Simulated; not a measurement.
# S6PdTa2, PBE: a self-consistent calculation at fixed positions

Program: an electronic-structure code (development build), plane waves with its own PAW datasets. The cell is strained, with displaced atoms. It was generated, and needn't be a real material.

## Input

Lengths are in Å, energies in eV and positions fractional. Keys for the starting density, mixing and convergence are left out.

```yaml
crystal:
  lattice:
    - [-0.006063, 3.261926, 4.4e-05]
    - [5.874774, -1.641884, 0.004951]
    - [-1.577428, 1.633755, -8.962564]
  atoms:
    - { symbol: S, position: [0.95671, 0.76101, 0.792868] }
    - { symbol: S, position: [0.074021, 0.260414, 0.256628] }
    - { symbol: Pd, position: [0.937814, 0.011121, 0.995674] }
    - { symbol: S, position: [0.834469, 0.725019, 0.118055] }
    - { symbol: S, position: [0.128679, 0.267678, 0.877605] }
    - { symbol: Ta, position: [0.346243, 0.910972, 0.27422] }
    - { symbol: Ta, position: [0.694846, 0.110807, 0.718782] }
    - { symbol: S, position: [0.363382, 0.188718, 0.511555] }
    - { symbol: S, position: [0.536744, 0.77496, 0.450887] }
kpoints:
  mp_grid: { grid: [6, 3, 2], shift: [0.5, 0.5, 0.5] }
magnetization:
  spin_polarized: false
scf:
  occupations: { method: cold, width: 0.0193 }
  lower_state_search: "off"
hamiltonian:
  pseudopotentials: { kind: paw }
  xc: pbe
basis:
  ecutwfc: 420
```

## Result

- Free energy: -32252.1520 eV per cell, -3583.5724 eV per atom (its zero depends on the PAW datasets)
- Energy extrapolated to zero smearing: -32252.1520 eV per cell
- Valence electrons: 80
- k-points at the start of the run: 18
- Spin: not polarised

Electrons near each atom are the smooth valence density's integral over a sphere (radii in Å: S 1.32, Pd 1.40, Ta 1.40). The spheres may overlap, only waves up to 11 Å⁻¹ are summed, and the values aren't ionic charges.

| Atom | Electrons |
|---|---|
| S 1 | 5.38 |
| S 2 | 5.23 |
| Pd 3 | 18.10 |
| S 4 | 5.80 |
| S 5 | 6.23 |
| Ta 6 | 11.58 |
| Ta 7 | 11.37 |
| S 8 | 5.42 |
| S 9 | 5.44 |

Long-wave Fourier components of the smooth valence density, as its integral over the cell times exp(-iG·r), in electrons:

| h k l | d, Å | Re | Im |
|---|---|---|---|
| 0 0 1 | 8.961 | 11.4 | -1.01 |
| 0 1 0 | 5.782 | 33.9 | -1.98 |
| 0 1 -1 | 5.296 | -1.15 | 0.54 |
| 0 1 1 | 4.514 | 18.8 | 0.83 |
| 0 0 2 | 4.481 | -2.43 | 4.33 |
| 0 1 -2 | 3.884 | 2.88 | -0.80 |
| 0 1 2 | 3.277 | 2.43 | 0.72 |
| 1 -1 1 | 3.120 | 11.6 | 4.70 |
| 1 0 0 | 3.115 | 8.74 | 3.72 |
| 1 -1 0 | 3.071 | 6.00 | 6.60 |
| 1 0 1 | 3.065 | 8.92 | 9.12 |
| 0 0 3 | 2.987 | 8.84 | 0.52 |
| 0 2 -1 | 2.903 | -0.77 | 0.40 |
| 0 2 0 | 2.891 | 1.38 | -2.60 |

This state isn't known to be the ground state.
